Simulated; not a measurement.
# Np2Fe4, PBE0: a self-consistent calculation at fixed positions

Program: an electronic-structure code (development build), plane waves with its own PAW datasets. The cell matches entry 1522347 of the Crystallography Open Database, at 1.045 times its volume per atom.

## Input

Lengths are in Å, energies in eV and positions fractional. Keys for the starting density, mixing and convergence are left out.

```yaml
crystal:
  lattice:
    - [0.0, 3.624709, 3.624709]
    - [3.624709, 0.0, 3.624709]
    - [3.624709, 3.624709, 0.0]
  atoms:
    - { symbol: Np, position: [0.0, 0.0, 0.0] }
    - { symbol: Np, position: [0.25, 0.25, 0.25] }
    - { symbol: Fe, position: [0.625, 0.625, 0.625] }
    - { symbol: Fe, position: [0.125, 0.625, 0.625] }
    - { symbol: Fe, position: [0.625, 0.625, 0.125] }
    - { symbol: Fe, position: [0.625, 0.125, 0.625] }
kpoints:
  mp_grid: { grid: [3, 3, 3], shift: [0, 0, 0] }
magnetization:
  spin_polarized: false
scf:
  occupations: { method: fermi_dirac }
hamiltonian:
  pseudopotentials: { kind: paw }
  xc: pbe0
basis:
  ecutwfc: 420
```

## Result

The hybrid ran on the mesh above. Its free energy and density were then corrected to a 4×4×4 mesh, by adding the change that a PBE run showed between the two meshes.

- Free energy: -47023.8613 eV per cell, -7837.3102 eV per atom (its zero depends on the PAW datasets)
- Valence electrons: 94
- Spin: not polarised

Electrons near each atom are the smooth valence density's integral over a sphere (radii in Å: Np 1.40, Fe 1.40). The spheres may overlap, only waves up to 11 Å⁻¹ are summed, and the values aren't ionic charges.

| Atom | Electrons |
|---|---|
| Np 1 | 12.13 |
| Np 2 | 12.17 |
| Fe 3 | 15.90 |
| Fe 4 | 15.90 |
| Fe 5 | 15.91 |
| Fe 6 | 15.90 |

Long-wave Fourier components of the smooth valence density, as the integral over the cell of the density times exp(-iG·r), in electrons:

| h k l | d, Å | Re | Im |
|---|---|---|---|
| 0 1 0 | 4.186 | -9.48 | 9.46 |
| 1 0 0 | 4.186 | -9.47 | 9.46 |
| 0 0 1 | 4.186 | -9.45 | 9.44 |
| 1 1 1 | 4.186 | -9.48 | -9.46 |
| 1 1 0 | 3.625 | -0.03 | 0.01 |
| 0 1 1 | 3.625 | -0.03 | -0.01 |
| 1 0 1 | 3.625 | 0.01 | -0.04 |
| 1 -1 0 | 2.563 | 9.74 | 0.03 |
| 0 1 -1 | 2.563 | 9.75 | 0.00 |
| 1 0 -1 | 2.563 | 9.73 | -0.01 |
| 1 2 1 | 2.563 | 9.73 | 0.00 |
| 2 1 1 | 2.563 | 9.74 | 0.03 |
| 1 1 2 | 2.563 | 9.75 | 0.00 |
| 1 2 0 | 2.186 | 16.3 | 16.4 |

This state isn't known to be the ground state. Spin polarisation was switched off, and a magnetic state may lie much lower.
